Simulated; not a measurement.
# U2S2O2, r2SCAN: a self-consistent calculation at fixed positions

Program: an electronic-structure code (development build), plane waves with its own PAW datasets. The cell matches entry 1563682 of the Crystallography Open Database, at 1.047 times its volume per atom.

## Input

Lengths are in Å, energies in eV and positions fractional. Keys for the starting density, mixing and convergence are left out.

```yaml
crystal:
  lattice:
    - [3.895263, 0.0, 0.0]
    - [0.0, 3.895263, 0.0]
    - [0.0, 0.0, 6.801681]
  atoms:
    - { symbol: U, position: [0.25, 0.25, 0.2013] }
    - { symbol: U, position: [0.75, 0.75, 0.7987] }
    - { symbol: S, position: [0.25, 0.25, 0.6355] }
    - { symbol: S, position: [0.75, 0.75, 0.3645] }
    - { symbol: O, position: [0.75, 0.25, 0.0] }
    - { symbol: O, position: [0.25, 0.75, 0.0] }
kpoints:
  mp_grid: { grid: [5, 5, 3], shift: [0.0, 0.0, 0.0] }
magnetization:
  spin_polarized: false
scf:
  occupations: { method: tetrahedron }
hamiltonian:
  pseudopotentials: { kind: paw }
  xc: r2scan
basis:
  ecutwfc: 500
```

## Result

- Free energy: -31156.4021 eV per cell, -5192.7337 eV per atom (its zero depends on the PAW datasets)
- Valence electrons: 52
- k-points at the start of the run: 38 (the crystal's symmetry wasn't imposed)
- Spin: not polarised

Electrons near each atom are the smooth valence density's integral over a sphere (radii in Å: U 1.40, S 1.32, O 0.95). The spheres may overlap, only waves up to 11 Å⁻¹ are summed, and the values aren't ionic charges.

| Atom | Electrons |
|---|---|
| U 1 | 10.75 |
| U 2 | 10.75 |
| S 3 | 5.39 |
| S 4 | 5.39 |
| O 5 | 5.74 |
| O 6 | 5.74 |

Long-wave Fourier components of the smooth valence density, as the integral over the cell of the density times exp(-iG·r), in electrons:

| h k l | d, Å | Re | Im |
|---|---|---|---|
| 0 0 1 | 6.802 | 11.4 | 0.00 |
| 0 1 0 | 3.895 | -0.03 | 0.00 |
| 0 0 2 | 3.401 | -1.98 | 0.00 |
| 0 1 1 | 3.380 | -7.52 | 0.00 |
| 0 1 -1 | 3.380 | 7.50 | 0.00 |
| 1 0 1 | 3.380 | -7.50 | 0.00 |
| 1 0 -1 | 3.380 | 7.50 | 0.00 |
| 1 1 0 | 2.754 | -5.31 | 0.00 |
| 1 -1 0 | 2.754 | 5.31 | 0.00 |
| 0 1 2 | 2.562 | -8.45 | 0.00 |
| 0 1 -2 | 2.562 | 8.43 | 0.00 |
| 1 0 2 | 2.562 | -8.48 | 0.00 |
| 1 0 -2 | 2.562 | 8.48 | 0.00 |
| 1 1 1 | 2.553 | 8.09 | 0.00 |

A later search on this cell and these settings reached a state 2.0 meV per atom lower, so the state above isn't the ground state.
